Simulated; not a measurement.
# Ni2F6, PBE: a self-consistent calculation at fixed positions

Program: an electronic-structure code (development build), plane waves with its own PAW datasets. The cell is a known structure type with other elements put in, at an estimated volume. It was generated, and needn't be a real material.

## Input

Lengths are in Å, energies in eV and positions fractional. Keys for the starting density, mixing and convergence are left out.

```yaml
crystal:
  lattice:
    - [4.83123263, 0.0, 0.0]
    - [-2.41561581, 4.18397302, 0.0]
    - [-2.41561581, 1.39465734, 4.38549183]
  atoms:
    - { symbol: Ni, position: [0.0, 0.0, 0.0] }
    - { symbol: Ni, position: [0.5, 0.5, 0.5] }
    - { symbol: F, position: [0.8838, 0.75, 0.75] }
    - { symbol: F, position: [0.25, 0.3838, 0.75] }
    - { symbol: F, position: [0.6162, 0.1162, 0.75] }
    - { symbol: F, position: [0.1162, 0.25, 0.25] }
    - { symbol: F, position: [0.75, 0.6162, 0.25] }
    - { symbol: F, position: [0.3838, 0.8838, 0.25] }
kpoints:
  mp_grid: { grid: [5, 5, 4], shift: [0.5, 0.5, 0.0] }
magnetization:
  spin_polarized: false
scf:
  occupations: { method: fermi_dirac }
hamiltonian:
  pseudopotentials: { kind: paw }
  xc: pbe
basis:
  ecutwfc: 420
```

## Result

- Free energy: -16525.4274 eV per cell, -2065.6784 eV per atom (its zero depends on the PAW datasets)
- Energy extrapolated to zero smearing: -16525.3322 eV per cell
- Valence electrons: 78
- k-points at the start of the run: 33
- Spin: not polarised

Electrons near each atom are the smooth valence density's integral over a sphere (radii in Å: Ni 1.38, F 0.96). The spheres may overlap, only waves up to 11 Å⁻¹ are summed, and the values aren't ionic charges.

| Atom | Electrons |
|---|---|
| Ni 1 | 18.44 |
| Ni 2 | 18.44 |
| F 3 | 6.67 |
| F 4 | 6.67 |
| F 5 | 6.67 |
| F 6 | 6.67 |
| F 7 | 6.67 |
| F 8 | 6.67 |

Long-wave Fourier components of the smooth valence density, as its integral over the cell times exp(-iG·r), in electrons:

| h k l | d, Å | Re | Im |
|---|---|---|---|
| 0 1 1 | 3.530 | 32.2 | 0.00 |
| 1 0 -1 | 3.530 | 32.2 | 0.00 |
| 1 -1 0 | 3.530 | 32.2 | 0.00 |
| 0 1 -1 | 2.586 | 21.4 | 0.00 |
| 1 0 1 | 2.586 | 21.4 | 0.00 |
| 1 -1 -2 | 2.586 | 21.4 | 0.00 |
| 1 1 0 | 2.416 | 10.2 | 0.00 |
| 1 -2 -1 | 2.416 | 10.2 | 0.00 |
| 2 -1 -1 | 2.416 | 10.2 | 0.00 |
| 0 0 2 | 2.193 | -3.63 | 0.00 |
| 1 -2 -2 | 2.116 | 20.8 | 0.00 |
| 1 1 -1 | 2.116 | 20.8 | 0.00 |
| 2 -1 0 | 2.116 | 20.8 | 0.00 |
| 2 -1 -2 | 2.116 | -20.8 | 0.00 |

This state isn't known to be the ground state.
